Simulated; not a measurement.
# CaMgC2O6, a composed functional: a self-consistent calculation at fixed positions

Program: an electronic-structure code (development build), plane waves with its own PAW datasets. The cell matches entry 9000105 of the Crystallography Open Database, at 1.018 times its volume per atom.

## Input

Lengths are in Å, energies in eV and positions fractional. Keys for the starting density, mixing and convergence are left out.

```yaml
crystal:
  lattice:
    - [2.418594, 4.189124, 0.0]
    - [-2.418594, 4.189124, 0.0]
    - [0.0, -2.792749, 5.369178]
  atoms:
    - { symbol: Ca, position: [0.0, 0.0, 0.0] }
    - { symbol: Mg, position: [0.5, 0.5, 0.5] }
    - { symbol: C, position: [0.2435, 0.2435, 0.7305] }
    - { symbol: C, position: [0.7565, 0.7565, 0.2695] }
    - { symbol: O, position: [0.4814, 0.9719, 0.732] }
    - { symbol: O, position: [0.2787, 0.4814, 0.732] }
    - { symbol: O, position: [0.9719, 0.2787, 0.732] }
    - { symbol: O, position: [0.5186, 0.0281, 0.268] }
    - { symbol: O, position: [0.7213, 0.5186, 0.268] }
    - { symbol: O, position: [0.0281, 0.7213, 0.268] }
kpoints:
  mp_grid: { grid: [3, 3, 2], shift: [0, 0, 0] }
magnetization:
  spin_polarized: false
scf:
  occupations: { method: fermi_dirac, width: 0.1056 }
hamiltonian:
  pseudopotentials: { kind: paw }
  xc: { exchange: pbe, correlation: pbe, exx: { coeff: 0.129 } }
basis:
  ecutwfc: 420
```

## Result

The hybrid ran on the mesh above. Its free energy and density were then corrected to a 5×5×4 mesh, by adding the change that a PBE run showed between the two meshes.

- Free energy: -7653.9619 eV per cell, -765.3962 eV per atom (its zero depends on the PAW datasets)
- Valence electrons: 64
- k-points at the start of the run: 10
- Spin: not polarised

Electrons near each atom are the smooth valence density's integral over a sphere (radii in Å: Ca 1.40, Mg 1.40, C 1.06, O 0.95). The spheres may overlap, only waves up to 11 Å⁻¹ are summed, and the values aren't ionic charges.

| Atom | Electrons |
|---|---|
| Ca 1 | 8.43 |
| Mg 2 | 9.32 |
| C 3 | 6.55 |
| C 4 | 6.55 |
| O 5 | 6.09 |
| O 6 | 6.09 |
| O 7 | 6.09 |
| O 8 | 6.09 |
| O 9 | 6.09 |
| O 10 | 6.09 |

Long-wave Fourier components of the smooth valence density, as its integral over the cell times exp(-iG·r), in electrons:

| h k l | d, Å | Re | Im |
|---|---|---|---|
| 0 0 1 | 5.369 | -5.24 | 0.00 |
| 1 1 -1 | 4.054 | -2.76 | 0.00 |
| 0 1 0 | 4.054 | -2.76 | 0.00 |
| 1 0 0 | 4.054 | -2.76 | 0.00 |
| 1 1 0 | 3.716 | 0.38 | 0.00 |
| 0 1 -1 | 3.716 | 0.38 | 0.00 |
| 1 0 -1 | 3.716 | 0.38 | 0.00 |
| 0 1 1 | 2.903 | 24.5 | 0.00 |
| 1 1 -2 | 2.903 | 24.5 | 0.00 |
| 1 0 1 | 2.903 | 24.5 | 0.00 |
| 0 0 2 | 2.685 | -16.2 | 0.00 |
| 1 1 1 | 2.554 | 2.06 | 0.00 |
| 0 1 -2 | 2.554 | 2.06 | 0.00 |
| 1 0 -2 | 2.554 | 2.06 | 0.00 |

This state isn't known to be the ground state.
